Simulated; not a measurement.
# SbAg2Na3O6, r2SCAN with spin-orbit coupling: a self-consistent calculation at fixed positions

Program: an electronic-structure code (development build), plane waves with its own PAW datasets. The cell is a known structure type with other elements put in, at an estimated volume. It was generated, and needn't be a real material.

## Input

Lengths are in Å, energies in eV and positions fractional. Keys for the starting density, mixing and convergence are left out.

```yaml
crystal:
  lattice:
    - [2.799137, 4.835679, 0.0]
    - [2.799137, -4.835679, 0.0]
    - [1.894593, 0.0, -5.506865]
  atoms:
    - { symbol: Sb, position: [0.0, 0.0, 0.0] }
    - { symbol: Ag, position: [0.6664, 0.3336, 0.0] }
    - { symbol: Ag, position: [0.3336, 0.6664, 0.0] }
    - { symbol: Na, position: [0.5, 0.5, 0.5] }
    - { symbol: Na, position: [0.8328, 0.1672, 0.5] }
    - { symbol: Na, position: [0.1672, 0.8328, 0.5] }
    - { symbol: O, position: [0.6316, 0.943, 0.2094] }
    - { symbol: O, position: [0.057, 0.3684, 0.7906] }
    - { symbol: O, position: [0.3684, 0.057, 0.7906] }
    - { symbol: O, position: [0.943, 0.6316, 0.2094] }
    - { symbol: O, position: [0.7579, 0.7579, 0.8039] }
    - { symbol: O, position: [0.2421, 0.2421, 0.1961] }
kpoints:
  mp_grid: { grid: [4, 4, 3], shift: [0.0, 0.0, 0.0] }
magnetization:
  noncollinear: true
  spin_orbit: true
scf:
  occupations: { method: cold, width: 0.0432 }
hamiltonian:
  pseudopotentials: { kind: paw_fr }
  xc: r2scan
basis:
  ecutwfc: 500
```

## Result

- Free energy: -29556.0404 eV per cell, -2463.0034 eV per atom (its zero depends on the PAW datasets)
- Energy extrapolated to zero smearing: -29556.0417 eV per cell
- Valence electrons: 116
- k-points at the start of the run: 17
- Spin: spinor wavefunctions, with every site's spin moment under 0.01 μB

Electrons near each atom are the smooth valence density's integral over a sphere (radii in Å: Sb 1.40, Ag 1.40, Na 1.40, O 0.95). The spheres may overlap, only waves up to 11 Å⁻¹ are summed, and the values aren't ionic charges.

| Atom | Electrons |
|---|---|
| Sb 1 | 13.60 |
| Ag 2 | 18.15 |
| Ag 3 | 18.15 |
| Na 4 | 8.35 |
| Na 5 | 8.39 |
| Na 6 | 8.39 |
| O 7 | 5.67 |
| O 8 | 5.67 |
| O 9 | 5.67 |
| O 10 | 5.67 |
| O 11 | 5.68 |
| O 12 | 5.68 |

Long-wave Fourier components of the smooth valence density, as its integral over the cell times exp(-iG·r), in electrons:

| h k l | d, Å | Re | Im |
|---|---|---|---|
| 0 0 1 | 5.507 | 30.8 | 0.00 |
| 1 -1 0 | 4.836 | -1.67 | 0.00 |
| 1 0 0 | 4.644 | -1.06 | 0.00 |
| 0 1 0 | 4.644 | -1.06 | 0.00 |
| 1 0 1 | 4.187 | -2.30 | 0.00 |
| 0 1 1 | 4.187 | -2.30 | 0.00 |
| 1 -1 -1 | 3.634 | -2.67 | 0.00 |
| 1 -1 1 | 3.634 | -2.67 | 0.00 |
| 0 1 -1 | 3.136 | -4.36 | 0.00 |
| 1 0 -1 | 3.136 | -4.36 | 0.00 |
| 1 1 1 | 2.762 | 12.5 | 0.00 |
| 0 0 2 | 2.753 | 29.4 | 0.00 |
| 2 -1 0 | 2.753 | 9.07 | 0.00 |
| 1 -2 0 | 2.753 | 9.07 | 0.00 |

A later search on this cell and these settings reached a state 18 meV per atom lower, so the state above isn't the ground state.
